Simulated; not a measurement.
# Co2O6BaPr, LDA +U: a self-consistent calculation at fixed positions

Program: an electronic-structure code (development build), plane waves with its own PAW datasets. The cell is a slab in vacuum. It was generated, and needn't be a real material.

## Input

Lengths are in Å, energies in eV and positions fractional. Keys for the starting density, mixing and convergence are left out.

```yaml
crystal:
  lattice:
    - [7.527097, 0.0, 0.0]
    - [0.020198, 3.872827, 0.0]
    - [0.0, 0.0, 19.09981441]
  atoms:
    - { symbol: Co, position: [0.254867, 0.482316, 0.54726613], spin: 3.0 }
    - { symbol: Co, position: [0.756184, 0.484579, 0.54217805], spin: 3.0 }
    - { symbol: O, position: [0.218503, 0.493116, 0.4450305], spin: 0.0 }
    - { symbol: O, position: [0.222142, 0.002556, 0.55083038], spin: 0.0 }
    - { symbol: O, position: [0.766529, 0.485332, 0.45131009], spin: 0.0 }
    - { symbol: O, position: [0.7678, 0.004255, 0.54651107], spin: 0.0 }
    - { symbol: Ba, position: [0.013718, 0.022194, 0.45517787], spin: 0.0 }
    - { symbol: Pr, position: [0.476194, 0.977582, 0.44728197], spin: 2.0 }
    - { symbol: O, position: [0.00308, 0.495165, 0.55201436], spin: 0.0 }
    - { symbol: O, position: [0.480133, 0.504704, 0.5549695], spin: 0.0 }
kpoints:
  mp_grid: { grid: [3, 5, 1], shift: [0.0, 0.5, 0.0] }
magnetization:
  spin_polarized: true
scf:
  occupations: { method: fermi_dirac }
hamiltonian:
  pseudopotentials: { kind: paw }
  xc: lda
  hubbard:
    projectors: all-electron-ortho-atomic
    sites:
      - { species: Co, l: d, u_eff: 6.58 }
      - { species: Pr, l: f, u_eff: 3.43 }
efield:
  axis: 3
  dipole_correction: true
basis:
  ecutwfc: 420
```

## Result

- Free energy: -25977.4435 eV per cell, -2597.7444 eV per atom (its zero depends on the PAW datasets)
- Energy extrapolated to zero smearing: -25977.3819 eV per cell
- Valence electrons: 93
- k-points at the start of the run: 8
- Spin: collinear
- Total spin moment of the cell: about 7.2 μB

Electrons near each atom are the smooth valence density's integral over a sphere (radii in Å: Co 1.39, O 0.95, Ba 1.40, Pr 1.40). The spheres may overlap, only waves up to 11 Å⁻¹ are summed, and the values aren't ionic charges. The spin moments are the program's own, from other spheres that don't overlap.

| Atom | Electrons | Spin moment, μB |
|---|---|---|
| Co 1 | 17.67 | 2.50 |
| Co 2 | 17.56 | 2.00 |
| O 3 | 5.61 | 0.07 |
| O 4 | 5.59 | -0.03 |
| O 5 | 5.62 | -0.11 |
| O 6 | 5.55 | -0.20 |
| Ba 7 | 7.60 | 0.00 |
| Pr 8 | 10.21 | 2.02 |
| O 9 | 5.58 | -0.08 |
| O 10 | 5.63 | 0.18 |

Long-wave Fourier components of the smooth valence density, as its integral over the cell times exp(-iG·r), in electrons:

| h k l | d, Å | Re | Im |
|---|---|---|---|
| 0 0 1 | 19.100 | -87.6 | 6.41 |
| 0 0 2 | 9.550 | 72.6 | -12.5 |
| 1 0 0 | 7.527 | 1.11 | -3.00 |
| 1 0 1 | 7.003 | -1.19 | 3.52 |
| 1 0 -1 | 7.003 | -1.18 | 1.53 |
| 0 0 3 | 6.367 | -50.9 | 17.9 |
| 1 0 2 | 5.912 | 1.37 | -3.05 |
| 1 0 -2 | 5.912 | 1.35 | 0.57 |
| 1 0 3 | 4.861 | -1.57 | 1.79 |
| 1 0 -3 | 4.861 | -1.52 | -2.84 |
| 0 0 4 | 4.775 | 26.5 | -22.0 |
| 1 0 4 | 4.032 | 1.76 | -0.14 |
| 1 0 -4 | 4.032 | 1.56 | 4.80 |
| 0 1 0 | 3.873 | -25.0 | -3.41 |

This state isn't known to be the ground state. An open f shell has many self-consistent states, and a run often ends in a higher one.
